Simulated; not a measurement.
# Tm2Ge4, PBE: a self-consistent calculation at fixed positions

Program: an electronic-structure code (development build), plane waves with its own PAW datasets. The cell is strained, with displaced atoms. It was generated, and needn't be a real material.

## Input

Lengths are in Å, energies in eV and positions fractional. Keys for the starting density, mixing and convergence are left out.

```yaml
crystal:
  lattice:
    - [4.1068, 0.000567, -0.016714]
    - [2.052284, -8.098066, 0.043235]
    - [0.016143, 0.025341, -3.933864]
  atoms:
    - { symbol: Tm, position: [0.09513, 0.792722, 0.758567] }
    - { symbol: Tm, position: [0.899793, 0.202137, 0.24124] }
    - { symbol: Ge, position: [0.741652, 0.504409, 0.757785] }
    - { symbol: Ge, position: [0.246575, 0.493539, 0.245781] }
    - { symbol: Ge, position: [0.441991, 0.11048, 0.753047] }
    - { symbol: Ge, position: [0.538178, 0.89699, 0.266492] }
kpoints:
  mp_grid: { grid: [5, 3, 5], shift: [0.0, 0.5, 0.0] }
magnetization:
  spin_polarized: false
scf:
  occupations: { method: fermi_dirac }
  lower_state_search: "off"
hamiltonian:
  pseudopotentials: { kind: paw }
  xc: pbe
basis:
  ecutwfc: 420
```

## Result

- Free energy: -43005.4994 eV per cell, -7167.5832 eV per atom (its zero depends on the PAW datasets)
- Energy extrapolated to zero smearing: -43005.1216 eV per cell
- Valence electrons: 102
- k-points at the start of the run: 38
- Spin: not polarised

Electrons near each atom are the smooth valence density's integral over a sphere (radii in Å: Tm 1.40, Ge 1.40). The spheres may overlap, only waves up to 11 Å⁻¹ are summed, and the values aren't ionic charges.

| Atom | Electrons |
|---|---|
| Tm 1 | 20.85 |
| Tm 2 | 20.88 |
| Ge 3 | 12.74 |
| Ge 4 | 12.74 |
| Ge 5 | 12.97 |
| Ge 6 | 12.97 |

Long-wave Fourier components of the smooth valence density, as the integral over the cell of the density times exp(-iG·r), in electrons:

| h k l | d, Å | Re | Im |
|---|---|---|---|
| 0 1 0 | 8.098 | 6.40 | -0.46 |
| 0 2 0 | 4.049 | -3.35 | -0.95 |
| 1 0 0 | 3.981 | 8.05 | -0.86 |
| 1 1 0 | 3.981 | 7.15 | 0.08 |
| 0 0 1 | 3.933 | 1.86 | 0.04 |
| 0 1 -1 | 3.556 | 19.5 | -0.01 |
| 0 1 1 | 3.521 | -21.4 | -1.60 |
| 1 -1 0 | 3.269 | -21.0 | -0.94 |
| 1 2 0 | 3.268 | -21.6 | -0.71 |
| 0 2 -1 | 2.840 | -4.03 | 0.19 |
| 1 0 1 | 2.814 | 6.49 | -0.16 |
| 1 1 1 | 2.805 | -4.97 | 0.16 |
| 0 2 1 | 2.803 | 2.14 | -2.53 |
| 1 1 -1 | 2.791 | 8.93 | 0.36 |

This state isn't known to be the ground state. Spin polarisation was switched off, and a magnetic state may lie much lower.
